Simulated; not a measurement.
# Ti4Sb4, r2SCAN: a self-consistent calculation at fixed positions

Program: an electronic-structure code (development build), plane waves with its own PAW datasets. The cell is strained, with displaced atoms. It was generated, and needn't be a real material.

## Input

Lengths are in Å, energies in eV and positions fractional. Keys for the starting density, mixing and convergence are left out.

```yaml
crystal:
  lattice:
    - [6.489505, 3.555754, 0.018131]
    - [-2.153503, 3.539013, 0.108227]
    - [-0.068984, 0.151544, 6.18621]
  atoms:
    - { symbol: Ti, position: [0.01313, 0.040164, 0.016233] }
    - { symbol: Ti, position: [0.474889, 0.554218, 0.998542] }
    - { symbol: Ti, position: [0.979154, 0.98867, 0.552731] }
    - { symbol: Ti, position: [0.48956, 0.506776, 0.503542] }
    - { symbol: Sb, position: [0.174822, 0.463145, 0.262265] }
    - { symbol: Sb, position: [0.624625, 0.992998, 0.251382] }
    - { symbol: Sb, position: [0.318532, 0.014495, 0.699751] }
    - { symbol: Sb, position: [0.848642, 0.501622, 0.809856] }
kpoints:
  mp_grid: { grid: [3, 4, 3], shift: [0.0, 0.0, 0.0] }
magnetization:
  spin_polarized: false
scf:
  occupations: { method: fermi_dirac }
  lower_state_search: "off"
hamiltonian:
  pseudopotentials: { kind: paw }
  xc: r2scan
basis:
  ecutwfc: 500
```

## Result

- Free energy: -36016.5747 eV per cell, -4502.0718 eV per atom (its zero depends on the PAW datasets)
- Energy extrapolated to zero smearing: -36016.4721 eV per cell
- Valence electrons: 108
- k-points at the start of the run: 19
- Spin: not polarised

Electrons near each atom are the smooth valence density's integral over a sphere (radii in Å: Ti 1.40, Sb 1.40). The spheres may overlap, only waves up to 11 Å⁻¹ are summed, and the values aren't ionic charges.

| Atom | Electrons |
|---|---|
| Ti 1 | 10.80 |
| Ti 2 | 10.71 |
| Ti 3 | 10.74 |
| Ti 4 | 10.87 |
| Sb 5 | 13.30 |
| Sb 6 | 13.28 |
| Sb 7 | 13.34 |
| Sb 8 | 13.34 |

Long-wave Fourier components of the smooth valence density, as its integral over the cell times exp(-iG·r), in electrons:

| h k l | d, Å | Re | Im |
|---|---|---|---|
| 1 0 0 | 7.392 | -1.19 | -5.69 |
| 0 0 1 | 6.180 | 0.16 | 1.15 |
| 1 0 1 | 4.757 | 3.01 | 11.4 |
| 1 0 -1 | 4.725 | 5.70 | -1.77 |
| 0 1 0 | 4.134 | 0.44 | -1.19 |
| 2 0 0 | 3.696 | 16.6 | 3.44 |
| 1 -1 0 | 3.680 | 13.5 | 6.29 |
| 1 1 0 | 3.540 | 6.97 | -4.83 |
| 0 1 1 | 3.524 | -6.99 | 1.82 |
| 0 1 -1 | 3.355 | -3.83 | -1.27 |
| 1 -1 -1 | 3.225 | -33.1 | 0.29 |
| 2 0 1 | 3.182 | -31.3 | -1.34 |
| 2 0 -1 | 3.163 | 33.9 | 1.23 |
| 1 1 1 | 3.138 | 26.9 | -1.02 |

This state isn't known to be the ground state.
